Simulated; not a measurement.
# CuC2N2S2, PBE with spin-orbit coupling: a self-consistent calculation at fixed positions

Program: an electronic-structure code (development build), plane waves with its own PAW datasets. The cell is a known structure type with other elements put in, at an estimated volume. It was generated, and needn't be a real material.

## Input

Lengths are in Å, energies in eV and positions fractional. Keys for the starting density, mixing and convergence are left out.

```yaml
crystal:
  lattice:
    - [0.0, 3.799668, 0.0]
    - [5.396909, -1.899834, 0.0]
    - [1.625013, 0.0, -6.048569]
  atoms:
    - { symbol: Cu, position: [0.0, 0.0, 0.0], spin: 1, spin_axis: [0.25946, 0.0, -0.96575] }
    - { symbol: C, position: [0.75861, 0.51722, 0.778] }
    - { symbol: C, position: [0.24139, 0.48278, 0.222] }
    - { symbol: "N", position: [0.85963, 0.71926, 0.82342] }
    - { symbol: "N", position: [0.14037, 0.28074, 0.17658] }
    - { symbol: S, position: [0.6103, 0.2206, 0.7332] }
    - { symbol: S, position: [0.3897, 0.7794, 0.2668] }
kpoints:
  mp_grid: { grid: [5, 4, 3], shift: [0.5, 0.5, 0.5] }
magnetization:
  noncollinear: true
  spin_orbit: true
scf:
  occupations: { method: fermi_dirac }
hamiltonian:
  pseudopotentials: { kind: paw_fr }
  xc: pbe
basis:
  ecutwfc: 420
```

## Result

- Free energy: -9697.0610 eV per cell, -1385.2944 eV per atom (its zero depends on the PAW datasets)
- Energy extrapolated to zero smearing: -9696.9966 eV per cell
- Valence electrons: 49
- k-points at the start of the run: 30
- Spin: spinor wavefunctions
- Total spin moment of the cell: about (0.7, 0.0, -0.6) μB

Electrons near each atom are the smooth valence density's integral over a sphere (radii in Å: Cu 1.40, C 1.06, N 1.02, S 1.32). The spheres may overlap, only waves up to 11 Å⁻¹ are summed, and the values aren't ionic charges. The spin moments are the program's own, under a smooth weight round each atom that overlaps its neighbours', so an atom can show some of a neighbour's spin and they needn't add up to the total.

| Atom | Electrons | Spin moment (x, y, z), μB |
|---|---|---|
| Cu 1 | 18.32 | 0.30, -0.01, -0.27 |
| C 2 | 4.67 | 0.02, 0.00, -0.02 |
| C 3 | 4.67 | 0.02, 0.00, -0.02 |
| N 4 | 5.23 | 0.06, 0.00, -0.05 |
| N 5 | 5.23 | 0.06, 0.00, -0.05 |
| S 6 | 5.51 | 0.09, 0.00, -0.08 |
| S 7 | 5.51 | 0.09, 0.00, -0.08 |

Long-wave Fourier components of the smooth valence density, as the integral over the cell of the density times exp(-iG·r), in electrons:

| h k l | d, Å | Re | Im |
|---|---|---|---|
| 0 0 1 | 6.049 | 21.7 | 0.00 |
| 0 1 0 | 5.212 | 10.7 | 0.00 |
| 0 1 1 | 4.579 | 14.7 | 0.00 |
| 1 0 0 | 3.570 | 15.6 | 0.00 |
| 1 -1 0 | 3.570 | 15.6 | 0.00 |
| 0 1 -1 | 3.522 | 14.6 | 0.00 |
| 1 0 1 | 3.201 | 4.24 | 0.00 |
| 1 -1 -1 | 3.201 | 4.24 | 0.00 |
| 0 0 2 | 3.024 | 1.33 | 0.00 |
| 0 1 2 | 2.972 | 12.0 | 0.00 |
| 1 0 -1 | 2.961 | 28.7 | 0.00 |
| 1 -1 1 | 2.961 | 28.7 | 0.00 |
| 0 2 1 | 2.657 | 16.7 | 0.00 |
| 0 2 0 | 2.606 | 7.81 | 0.00 |

This state isn't known to be the ground state.
